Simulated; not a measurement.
# GaCo3N, PBE0: a self-consistent calculation at fixed positions

Program: an electronic-structure code (development build), plane waves with its own PAW datasets. The cell is a known structure type with other elements put in, at an estimated volume. It was generated, and needn't be a real material.

## Input

Lengths are in Å, energies in eV and positions fractional. Keys for the starting density, mixing and convergence are left out.

```yaml
crystal:
  lattice:
    - [3.778752, 0.0, 0.0]
    - [0.0, 3.778752, 0.0]
    - [0.0, 0.0, 3.778752]
  atoms:
    - { symbol: Ga, position: [0.0, 0.0, 0.0] }
    - { symbol: Co, position: [0.0, 0.5, 0.5] }
    - { symbol: Co, position: [0.5, 0.0, 0.5] }
    - { symbol: Co, position: [0.5, 0.5, 0.0] }
    - { symbol: "N", position: [0.5, 0.5, 0.5] }
kpoints:
  mp_grid: { grid: [3, 3, 3], shift: [0, 0, 0] }
magnetization:
  spin_polarized: false
scf:
  occupations: { method: fermi_dirac, width: 0.0182 }
hamiltonian:
  pseudopotentials: { kind: paw }
  xc: pbe0
basis:
  ecutwfc: 420
```

## Result

The hybrid ran on the mesh above. Its free energy and density were then corrected to a 5×5×5 mesh, by adding the change that a PBE run showed between the two meshes.

- Free energy: -19538.1800 eV per cell, -3907.6360 eV per atom (its zero depends on the PAW datasets)
- Valence electrons: 69
- k-points at the start of the run: 4
- Spin: not polarised

Electrons near each atom are the smooth valence density's integral over a sphere (radii in Å: Ga 1.40, Co 1.39, N 1.02). The spheres may overlap, only waves up to 11 Å⁻¹ are summed, and the values aren't ionic charges.

| Atom | Electrons |
|---|---|
| Ga 1 | 12.08 |
| Co 2 | 17.39 |
| Co 3 | 17.39 |
| Co 4 | 17.39 |
| N 5 | 5.20 |

Long-wave Fourier components of the smooth valence density, as its integral over the cell times exp(-iG·r), in electrons:

| h k l | d, Å | Re | Im |
|---|---|---|---|
| 0 0 1 | 3.779 | -7.64 | 0.00 |
| 0 1 0 | 3.779 | -7.64 | 0.00 |
| 1 0 0 | 3.779 | -7.64 | 0.00 |
| 0 1 1 | 2.672 | -0.50 | 0.00 |
| 0 1 -1 | 2.672 | -0.50 | 0.00 |
| 1 0 1 | 2.672 | -0.50 | 0.00 |
| 1 0 -1 | 2.672 | -0.50 | 0.00 |
| 1 1 0 | 2.672 | -0.50 | 0.00 |
| 1 -1 0 | 2.672 | -0.50 | 0.00 |
| 1 1 1 | 2.182 | 36.0 | 0.00 |
| 1 1 -1 | 2.182 | 36.0 | 0.00 |
| 1 -1 1 | 2.182 | 36.0 | 0.00 |
| 1 -1 -1 | 2.182 | 36.0 | 0.00 |
| 0 0 2 | 1.889 | 35.8 | 0.00 |

This state isn't known to be the ground state.
